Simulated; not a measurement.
# Si4Cu4Tb3, PBE: a self-consistent calculation at fixed positions

Program: an electronic-structure code (development build), plane waves with its own PAW datasets. The cell is strained, with displaced atoms. It was generated, and needn't be a real material.

## Input

Lengths are in Å, energies in eV and positions fractional. Keys for the starting density, mixing and convergence are left out.

```yaml
crystal:
  lattice:
    - [3.5e-05, 0.007579, 4.270234]
    - [-0.041818, -6.702355, -0.011998]
    - [7.079029, 3.391232, -2.129059]
  atoms:
    - { symbol: Si, position: [0.22794, 0.713883, 0.427124] }
    - { symbol: Si, position: [0.791677, 0.278465, 0.57558] }
    - { symbol: Cu, position: [0.346891, 0.164667, 0.660681] }
    - { symbol: Cu, position: [0.631994, 0.842806, 0.31486] }
    - { symbol: Cu, position: [0.293358, 0.524955, 0.660015] }
    - { symbol: Cu, position: [0.680711, 0.492501, 0.353468] }
    - { symbol: Si, position: [0.493071, 0.830114, 0.003476] }
    - { symbol: Si, position: [0.51702, 0.136985, 0.999348] }
    - { symbol: Tb, position: [0.143341, 0.159406, 0.248898] }
    - { symbol: Tb, position: [0.908094, 0.882023, 0.770672] }
    - { symbol: Tb, position: [0.035396, 0.491659, 0.0126] }
kpoints:
  mp_grid: { grid: [5, 3, 3], shift: [0.0, 0.0, 0.0] }
magnetization:
  spin_polarized: false
scf:
  occupations: { method: fermi_dirac }
  lower_state_search: "off"
hamiltonian:
  pseudopotentials: { kind: paw }
  xc: pbe
basis:
  ecutwfc: 420
```

## Result

- Free energy: -58864.4833 eV per cell, -5351.3167 eV per atom (its zero depends on the PAW datasets)
- Energy extrapolated to zero smearing: -58863.2433 eV per cell
- Valence electrons: 149
- k-points at the start of the run: 23
- Spin: not polarised

Electrons near each atom are the smooth valence density's integral over a sphere (radii in Å: Si 1.40, Cu 1.40, Tb 1.40). The spheres may overlap, only waves up to 11 Å⁻¹ are summed, and the values aren't ionic charges.

| Atom | Electrons |
|---|---|
| Si 1 | 3.29 |
| Si 2 | 3.29 |
| Cu 3 | 18.55 |
| Cu 4 | 18.56 |
| Cu 5 | 18.58 |
| Cu 6 | 18.59 |
| Si 7 | 3.73 |
| Si 8 | 3.72 |
| Tb 9 | 16.93 |
| Tb 10 | 16.96 |
| Tb 11 | 16.81 |

Long-wave Fourier components of the smooth valence density, as its integral over the cell times exp(-iG·r), in electrons:

| h k l | d, Å | Re | Im |
|---|---|---|---|
| 0 0 1 | 7.058 | -17.2 | -1.92 |
| 0 1 -1 | 6.084 | 0.02 | -0.42 |
| 0 1 0 | 6.025 | -9.51 | -1.80 |
| 1 0 -1 | 4.087 | -0.27 | -6.23 |
| 1 0 0 | 4.087 | -0.49 | -8.74 |
| 0 1 -2 | 3.874 | -2.78 | -4.44 |
| 0 1 1 | 3.829 | 3.11 | 3.74 |
| 1 -1 0 | 3.607 | 25.9 | 5.33 |
| 1 1 -1 | 3.595 | 40.2 | -4.40 |
| 0 0 2 | 3.529 | -35.9 | -0.76 |
| 0 2 -1 | 3.351 | -1.80 | 1.10 |
| 1 -1 1 | 3.221 | -13.8 | 4.58 |
| 1 1 -2 | 3.212 | -22.8 | -5.65 |
| 1 -1 -1 | 3.203 | -23.3 | 5.47 |

This state isn't known to be the ground state.
